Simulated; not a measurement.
# Rh3SiTb, PBEsol: a self-consistent calculation at fixed positions

Program: an electronic-structure code (development build), plane waves with its own PAW datasets. The cell is a known structure type with other elements put in, at an estimated volume. It was generated, and needn't be a real material.

## Input

Lengths are in Å, energies in eV and positions fractional. Keys for the starting density, mixing and convergence are left out.

```yaml
crystal:
  lattice:
    - [4.393024, 0.0, 0.0]
    - [0.0, 4.393024, 0.0]
    - [0.0, 0.0, 4.393024]
  atoms:
    - { symbol: Rh, position: [0.0, 0.5, 0.5] }
    - { symbol: Rh, position: [0.5, 0.0, 0.5] }
    - { symbol: Rh, position: [0.5, 0.5, 0.0] }
    - { symbol: Si, position: [0.5, 0.5, 0.5] }
    - { symbol: Tb, position: [0.0, 0.0, 0.0] }
kpoints:
  mp_grid: { grid: [4, 4, 4], shift: [0.5, 0.5, 0.5] }
magnetization:
  spin_polarized: false
scf:
  occupations: { method: fermi_dirac }
  lower_state_search: "off"
hamiltonian:
  pseudopotentials: { kind: paw }
  xc: pbesol
basis:
  ecutwfc: 420
```

## Result

- Free energy: -29472.4451 eV per cell, -5894.4890 eV per atom (its zero depends on the PAW datasets)
- Energy extrapolated to zero smearing: -29471.9651 eV per cell
- Valence electrons: 74
- k-points at the start of the run: 4
- Spin: not polarised

Electrons near each atom are the smooth valence density's integral over a sphere (radii in Å: Rh 1.40, Si 1.40, Tb 1.40). The spheres may overlap, only waves up to 11 Å⁻¹ are summed, and the values aren't ionic charges.

| Atom | Electrons |
|---|---|
| Rh 1 | 16.49 |
| Rh 2 | 16.49 |
| Rh 3 | 16.49 |
| Si 4 | 5.21 |
| Tb 5 | 16.82 |

Long-wave Fourier components of the smooth valence density, as its integral over the cell times exp(-iG·r), in electrons:

| h k l | d, Å | Re | Im |
|---|---|---|---|
| 0 0 1 | 4.393 | -1.17 | 0.00 |
| 0 1 0 | 4.393 | -1.17 | 0.00 |
| 1 0 0 | 4.393 | -1.17 | 0.00 |
| 0 1 1 | 3.106 | 2.05 | 0.00 |
| 0 1 -1 | 3.106 | 2.05 | 0.00 |
| 1 0 1 | 3.106 | 2.05 | 0.00 |
| 1 0 -1 | 3.106 | 2.05 | 0.00 |
| 1 1 0 | 3.106 | 2.05 | 0.00 |
| 1 -1 0 | 3.106 | 2.05 | 0.00 |
| 1 1 1 | 2.536 | 36.7 | 0.00 |
| 1 1 -1 | 2.536 | 36.7 | 0.00 |
| 1 -1 1 | 2.536 | 36.7 | 0.00 |
| 1 -1 -1 | 2.536 | 36.7 | 0.00 |
| 0 0 2 | 2.196 | 31.7 | 0.00 |

This state isn't known to be the ground state.
